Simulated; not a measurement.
# Hf2Ge4, PBE: a self-consistent calculation at fixed positions

Program: an electronic-structure code (development build), plane waves with its own PAW datasets. The cell is strained, with displaced atoms. It was generated, and needn't be a real material.

## Input

Lengths are in Å, energies in eV and positions fractional. Keys for the starting density, mixing and convergence are left out.

```yaml
crystal:
  lattice:
    - [3.865245, 0.030151, 0.033811]
    - [1.873338, -7.462984, -0.004282]
    - [-0.033495, -0.010675, -3.814544]
  atoms:
    - { symbol: Hf, position: [0.088649, 0.820908, 0.796217] }
    - { symbol: Hf, position: [0.860229, 0.236939, 0.264172] }
    - { symbol: Ge, position: [0.785252, 0.485785, 0.745263] }
    - { symbol: Ge, position: [0.265361, 0.499291, 0.286835] }
    - { symbol: Ge, position: [0.484861, 0.112443, 0.730457] }
    - { symbol: Ge, position: [0.581729, 0.871643, 0.245023] }
kpoints:
  mp_grid: { grid: [5, 3, 5], shift: [0.0, 0.5, 0.0] }
magnetization:
  spin_polarized: false
scf:
  occupations: { method: fermi_dirac }
  lower_state_search: "off"
hamiltonian:
  pseudopotentials: { kind: paw }
  xc: pbe
basis:
  ecutwfc: 420
```

## Result

- Free energy: -48624.5256 eV per cell, -8104.0876 eV per atom (its zero depends on the PAW datasets)
- Energy extrapolated to zero smearing: -48624.4994 eV per cell
- Valence electrons: 108
- k-points at the start of the run: 38
- Spin: not polarised

Electrons near each atom are the smooth valence density's integral over a sphere (radii in Å: Hf 1.40, Ge 1.40). The spheres may overlap, only waves up to 11 Å⁻¹ are summed, and the values aren't ionic charges.

| Atom | Electrons |
|---|---|
| Hf 1 | 24.01 |
| Hf 2 | 24.13 |
| Ge 3 | 13.07 |
| Ge 4 | 13.06 |
| Ge 5 | 13.19 |
| Ge 6 | 13.18 |

Long-wave Fourier components of the smooth valence density, as its integral over the cell times exp(-iG·r), in electrons:

| h k l | d, Å | Re | Im |
|---|---|---|---|
| 0 1 0 | 7.477 | 5.25 | -2.56 |
| 0 0 1 | 3.814 | 0.12 | -0.59 |
| 1 0 0 | 3.756 | 10.5 | 8.89 |
| 0 2 0 | 3.739 | -9.19 | 14.3 |
| 1 1 0 | 3.727 | 13.1 | 2.45 |
| 0 1 1 | 3.405 | -15.6 | 14.3 |
| 0 1 -1 | 3.390 | 23.8 | 0.96 |
| 1 -1 0 | 3.078 | -25.9 | -2.38 |
| 1 2 0 | 3.031 | -18.2 | 3.04 |
| 1 0 -1 | 2.701 | -4.15 | -6.12 |
| 1 1 -1 | 2.687 | 10.6 | 1.66 |
| 0 2 1 | 2.677 | -2.07 | 13.1 |
| 0 2 -1 | 2.663 | -5.90 | -2.82 |
| 1 0 1 | 2.652 | 11.9 | 3.09 |

This state isn't known to be the ground state.
